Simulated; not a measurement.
# O4Co2Li2, a composed functional: a self-consistent calculation at fixed positions

Program: an electronic-structure code (development build), plane waves with its own PAW datasets. The cell is strained, with displaced atoms. It was generated, and needn't be a real material.

## Input

Lengths are in Å, energies in eV and positions fractional. Keys for the starting density, mixing and convergence are left out.

```yaml
crystal:
  lattice:
    - [4.155155, 2.312612, -0.001999]
    - [-1.428113, 2.387196, 0.014437]
    - [1.371376, 0.790716, 4.581294]
  atoms:
    - { symbol: O, position: [0.283341, 0.522326, 0.725016] }
    - { symbol: O, position: [0.767201, 0.928485, 0.697581] }
    - { symbol: O, position: [0.236375, 0.958797, 0.356106] }
    - { symbol: O, position: [0.716227, 0.514008, 0.312015] }
    - { symbol: Co, position: [0.030544, 0.006154, 0.99039], spin: 3.0 }
    - { symbol: Co, position: [0.502685, 0.480025, 0.97725], spin: 3.0 }
    - { symbol: Li, position: [0.021262, 0.497548, 0.54962] }
    - { symbol: Li, position: [0.532646, 0.932399, 0.45948] }
kpoints:
  mp_grid: { grid: [4, 6, 4], shift: [0.5, 0.0, 0.0] }
magnetization:
  spin_polarized: true
scf:
  occupations: { method: fermi_dirac }
hamiltonian:
  pseudopotentials: { kind: paw }
  xc:
    exchange: { pbe: { weight: 1.0, kappa: 1.174, mu: 0.2351 } }
    correlation: lda
basis:
  ecutwfc: 420
```

## Result

- Free energy: -13051.1690 eV per cell, -1631.3961 eV per atom (its zero depends on the PAW datasets)
- Energy extrapolated to zero smearing: -13051.1219 eV per cell
- Valence electrons: 64
- k-points at the start of the run: 48
- Spin: collinear, with every site's spin moment under 0.01 μB

Electrons near each atom are the smooth valence density's integral over a sphere (radii in Å: O 0.95, Co 1.39, Li 1.40). The spheres may overlap, only waves up to 11 Å⁻¹ are summed, and the values aren't ionic charges.

| Atom | Electrons |
|---|---|
| O 1 | 5.75 |
| O 2 | 5.68 |
| O 3 | 5.65 |
| O 4 | 5.67 |
| Co 5 | 16.68 |
| Co 6 | 16.98 |
| Li 7 | 6.09 |
| Li 8 | 7.18 |

Long-wave Fourier components of the smooth valence density, as its integral over the cell times exp(-iG·r), in electrons:

| h k l | d, Å | Re | Im |
|---|---|---|---|
| 0 0 1 | 4.582 | 16.6 | 4.14 |
| 1 0 0 | 4.493 | -1.43 | -2.37 |
| 1 0 1 | 3.908 | 1.07 | -1.99 |
| 1 0 -1 | 2.786 | -0.89 | -2.05 |
| 0 1 0 | 2.780 | -0.57 | 2.70 |
| 1 -1 0 | 2.400 | 21.4 | -2.35 |
| 0 1 1 | 2.388 | -1.62 | -5.45 |
| 1 0 2 | 2.379 | 3.12 | -6.86 |
| 0 1 -1 | 2.366 | -0.47 | -2.08 |
| 2 0 1 | 2.341 | 19.0 | -1.35 |
| 1 1 0 | 2.330 | 19.6 | -1.65 |
| 0 0 2 | 2.291 | 14.0 | 7.06 |
| 1 -1 1 | 2.287 | 11.3 | 1.16 |
| 2 0 0 | 2.246 | 10.1 | -5.30 |

This state isn't known to be the ground state.
